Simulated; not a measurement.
# Li4Fe4O8, PBE +U: a self-consistent calculation at fixed positions

Program: an electronic-structure code (development build), plane waves with its own PAW datasets. The cell is a known structure type with other elements put in, at an estimated volume. It was generated, and needn't be a real material.

## Input

Lengths are in Å, energies in eV and positions fractional. Keys for the starting density, mixing and convergence are left out.

```yaml
crystal:
  lattice:
    - [2.78368205, 0.0, 0.0]
    - [0.0, 4.51381159, 0.0]
    - [0.0, 0.0, 11.40258165]
  atoms:
    - { symbol: Li, position: [0.25, 0.25, 0.0625] }
    - { symbol: Li, position: [0.25, 0.25, 0.5625] }
    - { symbol: Li, position: [0.75, 0.75, 0.4375] }
    - { symbol: Li, position: [0.75, 0.75, 0.9375] }
    - { symbol: Fe, position: [0.25, 0.25, 0.3215], spin: 4.0 }
    - { symbol: Fe, position: [0.25, 0.25, 0.8215], spin: 4.0 }
    - { symbol: Fe, position: [0.75, 0.75, 0.1785], spin: -4.0 }
    - { symbol: Fe, position: [0.75, 0.75, 0.6785], spin: -4.0 }
    - { symbol: O, position: [0.25, 0.75, 0.068] }
    - { symbol: O, position: [0.25, 0.75, 0.568] }
    - { symbol: O, position: [0.75, 0.25, 0.432] }
    - { symbol: O, position: [0.75, 0.25, 0.932] }
    - { symbol: O, position: [0.25, 0.75, 0.3] }
    - { symbol: O, position: [0.25, 0.75, 0.8] }
    - { symbol: O, position: [0.75, 0.25, 0.2] }
    - { symbol: O, position: [0.75, 0.25, 0.7] }
kpoints:
  mp_grid: { grid: [6, 4, 2], shift: [0.0, 0.0, 0.0] }
magnetization:
  spin_polarized: true
scf:
  occupations: { method: fermi_dirac }
hamiltonian:
  pseudopotentials: { kind: paw }
  xc: pbe
  hubbard: { projectors: atomic, sites: [{ species: Fe, l: d, u_eff: 4.25 }] }
basis:
  ecutwfc: 420
```

## Result

- Free energy: -23275.2966 eV per cell, -1454.7060 eV per atom (its zero depends on the PAW datasets)
- Energy extrapolated to zero smearing: -23275.2803 eV per cell
- Valence electrons: 124
- k-points at the start of the run: 28 (the crystal's symmetry wasn't imposed)
- Spin: collinear
- Total spin moment of the cell: about 0.0 μB

Electrons near each atom are the smooth valence density's integral over a sphere (radii in Å: Li 1.40, Fe 1.40, O 0.95). The spheres may overlap, only waves up to 11 Å⁻¹ are summed, and the values aren't ionic charges. The spin moments are the program's own, from other spheres that don't overlap.

| Atom | Electrons | Spin moment, μB |
|---|---|---|
| Li 1 | 3.38 | 0.00 |
| Li 2 | 3.38 | 0.00 |
| Li 3 | 3.38 | 0.00 |
| Li 4 | 3.38 | 0.00 |
| Fe 5 | 16.32 | 2.61 |
| Fe 6 | 16.32 | 2.61 |
| Fe 7 | 16.32 | -2.61 |
| Fe 8 | 16.32 | -2.61 |
| O 9 | 5.73 | 0.01 |
| O 10 | 5.73 | 0.01 |
| O 11 | 5.73 | -0.01 |
| O 12 | 5.73 | -0.01 |
| O 13 | 5.70 | 0.11 |
| O 14 | 5.70 | 0.11 |
| O 15 | 5.70 | -0.11 |
| O 16 | 5.70 | -0.11 |

Long-wave Fourier components of the smooth valence density, as the integral over the cell of the density times exp(-iG·r), in electrons:

| h k l | d, Å | Re | Im |
|---|---|---|---|
| 0 0 2 | 5.701 | -31.7 | 0.00 |
| 0 1 2 | 3.539 | 35.7 | 0.00 |
| 0 1 -2 | 3.539 | -35.7 | 0.00 |
| 0 0 4 | 2.851 | -6.86 | 0.00 |
| 1 0 1 | 2.704 | 0.08 | 0.00 |
| 1 0 -1 | 2.704 | 0.08 | 0.00 |
| 1 0 2 | 2.501 | 24.2 | 0.00 |
| 1 0 -2 | 2.501 | -24.2 | 0.00 |
| 0 1 4 | 2.410 | -15.6 | 0.00 |
| 0 1 -4 | 2.410 | 15.6 | 0.00 |
| 1 1 0 | 2.369 | -15.7 | 0.00 |
| 1 -1 0 | 2.369 | 15.7 | 0.00 |
| 1 1 1 | 2.320 | -0.05 | 0.00 |
| 1 1 -1 | 2.320 | 0.05 | 0.00 |

This state isn't known to be the ground state.
